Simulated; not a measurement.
# Sn8O16, PBE +U: a self-consistent calculation at fixed positions

Program: an electronic-structure code (development build), plane waves with its own PAW datasets. The cell is a crystal's, with a point defect. It was generated, and needn't be a real material.

## Input

Lengths are in Å, energies in eV and positions fractional. Keys for the starting density, mixing and convergence are left out.

```yaml
crystal:
  lattice:
    - [4.70138478, 4.70138478, 0.0]
    - [-4.70138478, 4.70138478, 0.0]
    - [0.0, 0.0, 6.20582791]
  atoms:
    - { symbol: Sn, position: [0.0, 0.009126316, 0.01164071] }
    - { symbol: Sn, position: [0.0, 0.009126316, 0.48835929] }
    - { symbol: Sn, position: [0.5, 0.5, 0.0] }
    - { symbol: Sn, position: [0.5, 0.5, 0.5] }
    - { symbol: Sn, position: [0.5, 0.0, 0.25] }
    - { symbol: Sn, position: [0.5, 0.0, 0.75] }
    - { symbol: Sn, position: [0.0, 0.5, 0.25] }
    - { symbol: Sn, position: [0.0, 0.485810476, 0.75] }
    - { symbol: O, position: [0.304, 0.0, 0.0] }
    - { symbol: O, position: [0.304, 0.0, 0.5] }
    - { symbol: O, position: [0.804, 0.5, 0.0] }
    - { symbol: O, position: [0.804, 0.5, 0.5] }
    - { symbol: O, position: [0.696, 0.0, 0.0] }
    - { symbol: O, position: [0.696, 0.0, 0.5] }
    - { symbol: O, position: [0.196, 0.5, 0.0] }
    - { symbol: O, position: [0.196, 0.5, 0.5] }
    - { symbol: O, position: [0.5, 0.696, 0.25] }
    - { symbol: O, position: [0.5, 0.696, 0.75] }
    - { symbol: O, position: [0.0, 0.196, 0.25] }
    - { symbol: O, position: [0.0, 0.196, 0.75] }
    - { symbol: O, position: [0.5, 0.304, 0.25] }
    - { symbol: O, position: [0.5, 0.304, 0.75] }
    - { symbol: O, position: [0.0, 0.804, 0.25] }
    - { symbol: O, position: [0.0, 0.804, 0.75], spin: 1.0 }
kpoints:
  mp_grid: { grid: [3, 3, 3], shift: [0.0, 0.0, 0.5] }
magnetization:
  spin_polarized: true
scf:
  occupations: { method: fermi_dirac, width: 0.0115 }
hamiltonian:
  pseudopotentials: { kind: paw }
  xc: pbe
  hubbard:
    projectors: all-electron-ortho-atomic
    sites: [{ species: O, l: p, u_eff: 7.06 }]
basis:
  ecutwfc: 420
total_charge: 1
```

## Result

- Free energy: -57239.1299 eV per cell, -2384.9637 eV per atom (its zero depends on the PAW datasets)
- Energy extrapolated to zero smearing: -57239.1299 eV per cell
- Valence electrons: 207
- k-points at the start of the run: 8
- Spin: collinear

Electrons near each atom are the smooth valence density's integral over a sphere (radii in Å: Sn 1.40, O 0.95). The spheres may overlap, only waves up to 11 Å⁻¹ are summed, and the values aren't ionic charges. The spin moments are the program's own, from other spheres that don't overlap.

| Atom | Electrons | Spin moment, μB |
|---|---|---|
| Sn 1 | 12.84 | 0.00 |
| Sn 2 | 12.84 | 0.00 |
| Sn 3 | 12.79 | 0.00 |
| Sn 4 | 12.79 | 0.00 |
| Sn 5 | 12.79 | 0.00 |
| Sn 6 | 12.80 | 0.00 |
| Sn 7 | 12.79 | 0.00 |
| Sn 8 | 12.84 | 0.00 |
| O 9 | 5.90 | 0.01 |
| O 10 | 5.90 | 0.01 |
| O 11 | 5.90 | 0.00 |
| O 12 | 5.90 | 0.00 |
| O 13 | 5.90 | 0.01 |
| O 14 | 5.90 | 0.01 |
| O 15 | 5.90 | 0.00 |
| O 16 | 5.90 | 0.00 |
| O 17 | 5.90 | 0.00 |
| O 18 | 5.90 | 0.00 |
| O 19 | 5.98 | 0.00 |
| O 20 | 5.93 | 0.00 |
| O 21 | 5.90 | 0.00 |
| O 22 | 5.90 | 0.00 |
| O 23 | 5.91 | 0.00 |
| O 24 | 5.55 | 0.84 |

Long-wave Fourier components of the smooth valence density, as its integral over the cell times exp(-iG·r), in electrons:

| h k l | d, Å | Re | Im |
|---|---|---|---|
| 0 1 0 | 6.649 | -0.13 | -2.62 |
| 1 0 0 | 6.649 | -0.33 | 0.00 |
| 0 0 1 | 6.206 | 0.00 | -1.97 |
| 1 1 0 | 4.701 | -0.09 | -2.37 |
| 1 -1 0 | 4.701 | -0.09 | 2.37 |
| 0 1 1 | 4.537 | 1.18 | -1.58 |
| 0 1 -1 | 4.537 | -1.18 | 1.58 |
| 1 0 1 | 4.537 | 0.00 | -1.80 |
| 1 0 -1 | 4.537 | 0.00 | 1.80 |
| 1 1 1 | 3.747 | 1.04 | -1.43 |
| 1 1 -1 | 3.747 | -1.04 | 1.43 |
| 1 -1 1 | 3.747 | -1.04 | -1.43 |
| 1 -1 -1 | 3.747 | 1.04 | 1.43 |
| 0 2 0 | 3.324 | 77.4 | -0.68 |

This state isn't known to be the ground state.
